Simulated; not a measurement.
# TmSi2Ru2, PBE: a self-consistent calculation at fixed positions

Program: an electronic-structure code (development build), plane waves with its own PAW datasets. The cell is a known structure type with other elements put in, then strained and with its atoms displaced. It was generated, and needn't be a real material.

## Input

Lengths are in Å, energies in eV and positions fractional. Keys for the starting density, mixing and convergence are left out.

```yaml
crystal:
  lattice:
    - [-0.008971, 4.151732, -0.000977]
    - [4.162918, -0.008971, 0.001059]
    - [2.075738, 2.07252, -4.836127]
  atoms:
    - { symbol: Tm, position: [0.982438, 0.054132, 0.952002] }
    - { symbol: Si, position: [0.297228, 0.345862, 0.257338] }
    - { symbol: Si, position: [0.596309, 0.706092, 0.731654] }
    - { symbol: Ru, position: [0.788753, 0.286445, 0.44467] }
    - { symbol: Ru, position: [0.314475, 0.765262, 0.446026] }
kpoints:
  mp_grid: { grid: [5, 5, 4], shift: [0.5, 0.5, 0.0] }
magnetization:
  spin_polarized: false
scf:
  occupations: { method: fermi_dirac }
  lower_state_search: "off"
hamiltonian:
  pseudopotentials: { kind: paw }
  xc: pbe
basis:
  ecutwfc: 420
```

## Result

- Free energy: -25942.0540 eV per cell, -5188.4108 eV per atom (its zero depends on the PAW datasets)
- Energy extrapolated to zero smearing: -25941.8320 eV per cell
- Valence electrons: 63
- k-points at the start of the run: 51
- Spin: not polarised

Electrons near each atom are the smooth valence density's integral over a sphere (radii in Å: Tm 1.40, Si 1.40, Ru 1.40). The spheres may overlap, only waves up to 11 Å⁻¹ are summed, and the values aren't ionic charges.

| Atom | Electrons |
|---|---|
| Tm 1 | 20.89 |
| Si 2 | 4.78 |
| Si 3 | 3.79 |
| Ru 4 | 15.69 |
| Ru 5 | 15.48 |

Long-wave Fourier components of the smooth valence density, as the integral over the cell of the density times exp(-iG·r), in electrons:

| h k l | d, Å | Re | Im |
|---|---|---|---|
| 0 0 1 | 4.836 | -6.58 | -3.10 |
| 0 1 0 | 3.825 | 13.7 | -5.47 |
| 0 1 1 | 3.823 | 16.0 | 0.00 |
| 1 0 1 | 3.816 | 15.6 | 6.14 |
| 1 0 0 | 3.814 | 13.9 | 1.85 |
| 1 -1 0 | 2.946 | -2.82 | 11.0 |
| 1 1 1 | 2.933 | -1.48 | 4.32 |
| 0 1 -1 | 2.550 | 13.5 | -9.28 |
| 0 1 2 | 2.548 | 13.6 | 3.16 |
| 1 0 2 | 2.547 | 10.2 | 9.20 |
| 1 0 -1 | 2.546 | 15.9 | -3.11 |
| 1 -1 1 | 2.517 | 25.7 | 12.2 |
| 1 -1 -1 | 2.515 | 27.8 | -5.62 |
| 1 1 0 | 2.508 | 27.2 | -10.8 |

This state isn't known to be the ground state. Spin polarisation was switched off, and a magnetic state may lie much lower.
